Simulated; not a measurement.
# Rh4B4Hf3C3, r2SCAN: a self-consistent calculation at fixed positions

Program: an electronic-structure code (development build), plane waves with its own PAW datasets. The cell is a known structure type with other elements put in, at an estimated volume. It was generated, and needn't be a real material.

## Input

Lengths are in Å, energies in eV and positions fractional. Keys for the starting density, mixing and convergence are left out.

```yaml
crystal:
  lattice:
    - [0.0, 3.490143, 0.0]
    - [3.490143, 0.0, 0.0]
    - [1.745071, 1.745071, -12.573645]
  atoms:
    - { symbol: Rh, position: [0.10105, 0.60105, 0.7979] }
    - { symbol: Rh, position: [0.60105, 0.10105, 0.7979] }
    - { symbol: Rh, position: [0.89895, 0.39895, 0.2021] }
    - { symbol: Rh, position: [0.39895, 0.89895, 0.2021] }
    - { symbol: B, position: [0.1471, 0.1471, 0.7058] }
    - { symbol: B, position: [0.8529, 0.8529, 0.2942] }
    - { symbol: B, position: [0.5578, 0.5578, 0.8844] }
    - { symbol: B, position: [0.4422, 0.4422, 0.1156] }
    - { symbol: Hf, position: [0.0, 0.0, 0.0] }
    - { symbol: C, position: [0.2037, 0.2037, 0.5926] }
    - { symbol: C, position: [0.7963, 0.7963, 0.4074] }
    - { symbol: C, position: [0.5, 0.5, 0.0] }
    - { symbol: Hf, position: [0.29935, 0.29935, 0.4013] }
    - { symbol: Hf, position: [0.70065, 0.70065, 0.5987] }
kpoints:
  mp_grid: { grid: [5, 5, 2], shift: [0.5, 0.5, 0.5] }
magnetization:
  spin_polarized: false
scf:
  occupations: { method: fermi_dirac, width: 0.0239 }
  lower_state_search: "off"
hamiltonian:
  pseudopotentials: { kind: paw }
  xc: r2scan
basis:
  ecutwfc: 500
```

## Result

- Free energy: -74246.9475 eV per cell, -5303.3534 eV per atom (its zero depends on the PAW datasets)
- Energy extrapolated to zero smearing: -74246.9412 eV per cell
- Valence electrons: 170
- k-points at the start of the run: 15
- Spin: not polarised

Electrons near each atom are the smooth valence density's integral over a sphere (radii in Å: Rh 1.40, B 1.15, Hf 1.40, C 1.06). The spheres may overlap, only waves up to 11 Å⁻¹ are summed, and the values aren't ionic charges.

| Atom | Electrons |
|---|---|
| Rh 1 | 17.33 |
| Rh 2 | 17.33 |
| Rh 3 | 17.33 |
| Rh 4 | 17.33 |
| B 5 | 3.94 |
| B 6 | 3.94 |
| B 7 | 3.98 |
| B 8 | 3.98 |
| Hf 9 | 23.87 |
| C 10 | 4.12 |
| C 11 | 4.12 |
| C 12 | 4.43 |
| Hf 13 | 23.86 |
| Hf 14 | 23.86 |

Long-wave Fourier components of the smooth valence density, as its integral over the cell times exp(-iG·r), in electrons:

| h k l | d, Å | Re | Im |
|---|---|---|---|
| 0 0 1 | 12.574 | 3.82 | 0.00 |
| 0 0 2 | 6.287 | -8.97 | 0.00 |
| 0 0 3 | 4.191 | -4.63 | 0.00 |
| 0 1 0 | 3.457 | 5.06 | 0.00 |
| 0 1 1 | 3.457 | 5.06 | 0.00 |
| 1 0 0 | 3.457 | 5.06 | 0.00 |
| 1 0 1 | 3.457 | 5.06 | 0.00 |
| 0 1 2 | 3.222 | 36.2 | 0.00 |
| 0 1 -1 | 3.222 | 36.2 | 0.00 |
| 1 0 2 | 3.222 | 36.2 | 0.00 |
| 1 0 -1 | 3.222 | 36.2 | 0.00 |
| 0 0 4 | 3.143 | 3.19 | 0.00 |
| 0 1 3 | 2.867 | -14.1 | 0.00 |
| 0 1 -2 | 2.867 | -14.1 | 0.00 |

This state isn't known to be the ground state.
